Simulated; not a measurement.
# Ga3Mg3Ce3, a composed functional: a self-consistent calculation at fixed positions

Program: an electronic-structure code (development build), plane waves with its own PAW datasets. The cell matches entry 4002634 of the Crystallography Open Database, at 1.048 times its volume per atom.

## Input

Lengths are in Å, energies in eV and positions fractional. Keys for the starting density, mixing and convergence are left out.

```yaml
crystal:
  lattice:
    - [3.823299, 6.622145, 0.0]
    - [-3.823299, 6.622145, 0.0]
    - [0.0, 0.0, 4.620264]
  atoms:
    - { symbol: Ga, position: [0.0, 0.0, 0.0] }
    - { symbol: Ga, position: [0.3333, 0.3334, 0.5] }
    - { symbol: Ga, position: [0.6667, 0.6666, 0.5] }
    - { symbol: Mg, position: [0.7572, 0.2428, 0.5] }
    - { symbol: Mg, position: [0.2428, 0.0, 0.5] }
    - { symbol: Mg, position: [0.0, 0.7572, 0.5] }
    - { symbol: Ce, position: [0.4224, 0.5776, 0.0] }
    - { symbol: Ce, position: [0.5776, 0.0, 0.0] }
    - { symbol: Ce, position: [0.0, 0.4224, 0.0] }
kpoints:
  mp_grid: { grid: [3, 3, 4], shift: [0.0, 0.0, 0.5] }
magnetization:
  spin_polarized: false
scf:
  occupations: { method: fermi_dirac, width: 0.0204 }
  lower_state_search: "off"
hamiltonian:
  pseudopotentials: { kind: paw }
  xc: { exchange: { rpbe: 0.28, slater: 0.72 }, correlation: lyp }
basis:
  ecutwfc: 420
```

## Result

- Free energy: -36009.3895 eV per cell, -4001.0433 eV per atom (its zero depends on the PAW datasets)
- Energy extrapolated to zero smearing: -36009.3592 eV per cell
- Valence electrons: 105
- k-points at the start of the run: 8
- Spin: not polarised

Electrons near each atom are the smooth valence density's integral over a sphere (radii in Å: Ga 1.40, Mg 1.40, Ce 1.40). The spheres may overlap, only waves up to 11 Å⁻¹ are summed, and the values aren't ionic charges.

| Atom | Electrons |
|---|---|
| Ga 1 | 11.96 |
| Ga 2 | 12.00 |
| Ga 3 | 12.00 |
| Mg 4 | 8.92 |
| Mg 5 | 8.92 |
| Mg 6 | 8.92 |
| Ce 7 | 9.27 |
| Ce 8 | 9.27 |
| Ce 9 | 9.27 |

Long-wave Fourier components of the smooth valence density, as its integral over the cell times exp(-iG·r), in electrons:

| h k l | d, Å | Re | Im |
|---|---|---|---|
| 0 1 0 | 6.622 | 2.50 | 0.00 |
| 1 0 0 | 6.622 | 2.51 | 0.00 |
| 1 1 0 | 6.622 | 2.51 | 0.00 |
| 0 0 1 | 4.620 | -13.1 | 0.00 |
| 1 -1 0 | 3.823 | 16.2 | -3.67 |
| 1 2 0 | 3.823 | 16.2 | -3.67 |
| 2 1 0 | 3.823 | 16.2 | 3.67 |
| 0 1 1 | 3.789 | 7.11 | 0.00 |
| 0 1 -1 | 3.789 | 7.11 | 0.00 |
| 1 0 1 | 3.789 | 7.09 | 0.00 |
| 1 0 -1 | 3.789 | 7.09 | 0.00 |
| 1 1 1 | 3.789 | 7.09 | 0.00 |
| 1 1 -1 | 3.789 | 7.09 | 0.00 |
| 0 2 0 | 3.311 | 3.77 | 0.00 |

This state isn't known to be the ground state.
